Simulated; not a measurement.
# Mn4V2, PBE +U: a self-consistent calculation at fixed positions

Program: an electronic-structure code (development build), plane waves with its own PAW datasets. The cell is a known structure type with other elements put in, at an estimated volume. It was generated, and needn't be a real material.

## Input

Lengths are in Å, energies in eV and positions fractional. Keys for the starting density, mixing and convergence are left out.

```yaml
crystal:
  lattice:
    - [0.0, 3.369655, 3.369655]
    - [3.369655, 0.0, 3.369655]
    - [3.369655, 3.369655, 0.0]
  atoms:
    - { symbol: Mn, position: [0.625, 0.625, 0.625], spin: 4.5, spin_axis: [0.70711, 0.70711, 0.0] }
    - { symbol: Mn, position: [0.125, 0.625, 0.625], spin: -4.5, spin_axis: [0.70711, 0.70711, 0.0] }
    - { symbol: Mn, position: [0.625, 0.625, 0.125], spin: 4.5, spin_axis: [0.70711, 0.70711, 0.0] }
    - { symbol: Mn, position: [0.625, 0.125, 0.625], spin: -4.5, spin_axis: [0.70711, 0.70711, 0.0] }
    - { symbol: V, position: [0.0, 0.0, 0.0], spin: 2, spin_axis: [0.70711, 0.70711, 0.0] }
    - { symbol: V, position: [0.25, 0.25, 0.25], spin: -2, spin_axis: [0.70711, 0.70711, 0.0] }
kpoints:
  mp_grid: { grid: [5, 5, 5], shift: [0.0, 0.0, 0.0] }
magnetization:
  noncollinear: true
  spin_orbit: false
scf:
  occupations: { method: fermi_dirac }
hamiltonian:
  pseudopotentials: { kind: paw }
  xc: pbe
  hubbard:
    sites:
      - { species: Mn, l: d, u_eff: 6.2 }
      - { species: V, l: d, u_eff: 3.96 }
    projectors: all-electron-ortho-atomic
basis:
  ecutwfc: 420
```

## Result

- Free energy: -21398.1784 eV per cell, -3566.3631 eV per atom (its zero depends on the PAW datasets)
- Energy extrapolated to zero smearing: -21398.1387 eV per cell
- Valence electrons: 86
- k-points at the start of the run: 125 (the crystal's symmetry wasn't imposed)
- Spin: spinor wavefunctions
- Total spin moment of the cell: about (5.7, 5.7, 0.0) μB

Electrons near each atom are the smooth valence density's integral over a sphere (radii in Å: Mn 1.40, V 1.40). The spheres may overlap, only waves up to 11 Å⁻¹ are summed, and the values aren't ionic charges. The spin moments are the program's own, under a smooth weight round each atom that overlaps its neighbours', so an atom can show some of a neighbour's spin and they needn't add up to the total.

| Atom | Electrons | Spin moment (x, y, z), μB |
|---|---|---|
| Mn 1 | 15.00 | 2.59, 2.59, 0.00 |
| Mn 2 | 15.00 | 2.59, 2.59, 0.00 |
| Mn 3 | 15.00 | 2.59, 2.59, 0.00 |
| Mn 4 | 15.00 | 2.59, 2.59, 0.00 |
| V 5 | 12.32 | -1.97, -1.97, 0.00 |
| V 6 | 12.32 | -1.97, -1.97, 0.00 |

Eigenvalues of the Hubbard occupation matrices (spin and orbital together):

- Mn 1 3d: 0.05 0.05 0.23 0.23 0.31 0.97 0.97 0.97 0.98 0.98
- Mn 2 3d: 0.05 0.05 0.23 0.23 0.31 0.97 0.97 0.97 0.98 0.98
- Mn 3 3d: 0.05 0.05 0.23 0.23 0.31 0.97 0.97 0.97 0.98 0.98
- Mn 4 3d: 0.05 0.05 0.23 0.23 0.31 0.97 0.97 0.97 0.98 0.98
- V 5 3d: 0.04 0.04 0.04 0.05 0.05 0.69 0.69 0.69 0.86 0.86
- V 6 3d: 0.04 0.04 0.04 0.05 0.05 0.69 0.69 0.69 0.86 0.86

Long-wave Fourier components of the smooth valence density, as its integral over the cell times exp(-iG·r), in electrons:

| h k l | d, Å | Re | Im |
|---|---|---|---|
| 0 0 1 | 3.891 | -6.95 | 6.95 |
| 0 1 0 | 3.891 | -6.95 | 6.95 |
| 1 0 0 | 3.891 | -6.95 | 6.95 |
| 1 1 1 | 3.891 | -6.95 | -6.95 |
| 0 1 -1 | 2.383 | 14.0 | 0.00 |
| 1 0 -1 | 2.383 | 14.0 | 0.00 |
| 1 1 2 | 2.383 | 14.0 | 0.00 |
| 1 2 1 | 2.383 | 14.0 | 0.00 |
| 1 -1 0 | 2.383 | 14.0 | 0.00 |
| 2 1 1 | 2.383 | 14.0 | 0.00 |
| 0 1 2 | 2.032 | 16.6 | 16.6 |
| 0 2 1 | 2.032 | 16.6 | 16.6 |
| 1 0 2 | 2.032 | 16.6 | 16.6 |
| 1 2 2 | 2.032 | 16.6 | -16.6 |

This state isn't known to be the ground state.
